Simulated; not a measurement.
# Na2Al2Y, r2SCAN: a self-consistent calculation at fixed positions

Program: an electronic-structure code (development build), plane waves with its own PAW datasets. The cell is a known structure type with other elements put in, at an estimated volume, with no exact symmetry. It was generated, and needn't be a real material.

## Input

Lengths are in Å, energies in eV and positions fractional. Keys for the starting density, mixing and convergence are left out.

```yaml
crystal:
  lattice:
    - [4.5698269, 0.05925182, 0.05779991]
    - [-2.23359905, 3.86929112, -0.07311462]
    - [0.09067483, -0.08009261, 6.96164523]
  atoms:
    - { symbol: Na, position: [0.332191, 0.679064, 0.257027] }
    - { symbol: Na, position: [0.649061, 0.334652, 0.73147] }
    - { symbol: Al, position: [0.34523, 0.661241, 0.647297] }
    - { symbol: Al, position: [0.66365, 0.325645, 0.352839] }
    - { symbol: "Y", position: [0.995322, 0.000813, 0.006059] }
kpoints:
  mp_grid: { grid: [5, 5, 3], shift: [0.0, 0.5, 0.0] }
magnetization:
  spin_polarized: false
scf:
  occupations: { method: fermi_dirac }
  lower_state_search: "off"
hamiltonian:
  pseudopotentials: { kind: paw }
  xc: r2scan
basis:
  ecutwfc: 500
```

## Result

- Free energy: -7913.7869 eV per cell, -1582.7574 eV per atom (its zero depends on the PAW datasets)
- Energy extrapolated to zero smearing: -7913.7100 eV per cell
- Valence electrons: 35
- k-points at the start of the run: 38
- Spin: not polarised

Electrons near each atom are the smooth valence density's integral over a sphere (radii in Å: Na 1.40, Al 1.40, Y 1.40). The spheres may overlap, only waves up to 11 Å⁻¹ are summed, and the values aren't ionic charges.

| Atom | Electrons |
|---|---|
| Na 1 | 8.60 |
| Na 2 | 8.61 |
| Al 3 | 1.83 |
| Al 4 | 1.85 |
| Y 5 | 8.71 |

Long-wave Fourier components of the smooth valence density, as its integral over the cell times exp(-iG·r), in electrons:

| h k l | d, Å | Re | Im |
|---|---|---|---|
| 0 0 1 | 6.958 | 5.11 | -0.40 |
| 1 0 0 | 3.987 | -2.49 | -0.22 |
| 0 1 0 | 3.897 | -1.30 | 0.20 |
| 1 -1 0 | 3.896 | -1.44 | -0.41 |
| 0 0 2 | 3.479 | -8.21 | -1.46 |
| 1 0 1 | 3.476 | -3.53 | -1.15 |
| 1 -1 1 | 3.450 | 17.7 | 1.79 |
| 1 0 -1 | 3.443 | 17.6 | 0.70 |
| 0 1 -1 | 3.434 | -4.32 | 1.19 |
| 0 1 1 | 3.367 | 17.8 | -0.37 |
| 1 -1 -1 | 3.351 | -4.39 | -0.44 |
| 1 -1 2 | 2.640 | 8.93 | 0.51 |
| 1 0 2 | 2.636 | 12.6 | 0.88 |
| 0 1 -2 | 2.626 | 11.8 | -0.55 |

This state isn't known to be the ground state.
